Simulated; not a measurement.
# Mg6Ir2, PBE: a self-consistent calculation at fixed positions

Program: an electronic-structure code (development build), plane waves with its own PAW datasets. The cell is disordered. It was generated, and needn't be a real material.

## Input

Lengths are in Å, energies in eV and positions fractional. Keys for the starting density, mixing and convergence are left out.

```yaml
crystal:
  lattice:
    - [5.212516, 0.389644, -0.271885]
    - [-0.457722, 5.200683, 0.991085]
    - [-0.03094, 0.729016, 5.997456]
  atoms:
    - { symbol: Mg, position: [0.990515, 0.09763, 0.733372] }
    - { symbol: Mg, position: [0.644043, 0.00904, 0.079341] }
    - { symbol: Mg, position: [0.258731, 0.673463, 0.020207] }
    - { symbol: Mg, position: [0.976191, 0.663206, 0.508385] }
    - { symbol: Mg, position: [0.480481, 0.787219, 0.540941] }
    - { symbol: Mg, position: [0.755253, 0.534829, 0.003517] }
    - { symbol: Ir, position: [0.148668, 0.136973, 0.173813] }
    - { symbol: Ir, position: [0.501934, 0.308724, 0.477053] }
kpoints:
  mp_grid: { grid: [4, 4, 3], shift: [0.0, 0.0, 0.5] }
magnetization:
  spin_polarized: false
scf:
  occupations: { method: fermi_dirac }
  lower_state_search: "off"
hamiltonian:
  pseudopotentials: { kind: paw }
  xc: pbe
basis:
  ecutwfc: 420
```

## Result

- Free energy: -35412.0399 eV per cell, -4426.5050 eV per atom (its zero depends on the PAW datasets)
- Energy extrapolated to zero smearing: -35411.9620 eV per cell
- Valence electrons: 94
- k-points at the start of the run: 26
- Spin: not polarised

Electrons near each atom are the smooth valence density's integral over a sphere (radii in Å: Mg 1.40, Ir 1.40). The spheres may overlap, only waves up to 11 Å⁻¹ are summed, and the values aren't ionic charges.

| Atom | Electrons |
|---|---|
| Mg 1 | 8.95 |
| Mg 2 | 9.06 |
| Mg 3 | 9.06 |
| Mg 4 | 8.95 |
| Mg 5 | 9.13 |
| Mg 6 | 9.02 |
| Ir 7 | 15.77 |
| Ir 8 | 15.69 |

Long-wave Fourier components of the smooth valence density, as its integral over the cell times exp(-iG·r), in electrons:

| h k l | d, Å | Re | Im |
|---|---|---|---|
| 0 0 1 | 5.751 | -0.66 | -9.16 |
| 1 0 0 | 5.228 | -2.70 | -3.70 |
| 0 1 0 | 5.063 | 4.90 | -4.10 |
| 0 1 1 | 4.544 | -1.76 | -1.39 |
| 1 0 -1 | 3.954 | 17.2 | -3.42 |
| 1 0 1 | 3.788 | 3.18 | 4.33 |
| 1 -1 0 | 3.653 | 6.00 | -4.84 |
| 1 1 0 | 3.622 | 3.30 | -4.34 |
| 1 -1 -1 | 3.502 | 2.09 | 13.6 |
| 1 1 1 | 3.361 | 1.25 | -3.52 |
| 0 1 -1 | 3.332 | 10.8 | 3.65 |
| 0 1 2 | 2.907 | -19.8 | 6.18 |
| 0 0 2 | 2.876 | 27.3 | -18.5 |
| 1 1 -1 | 2.835 | 0.00 | -17.7 |

This state isn't known to be the ground state.
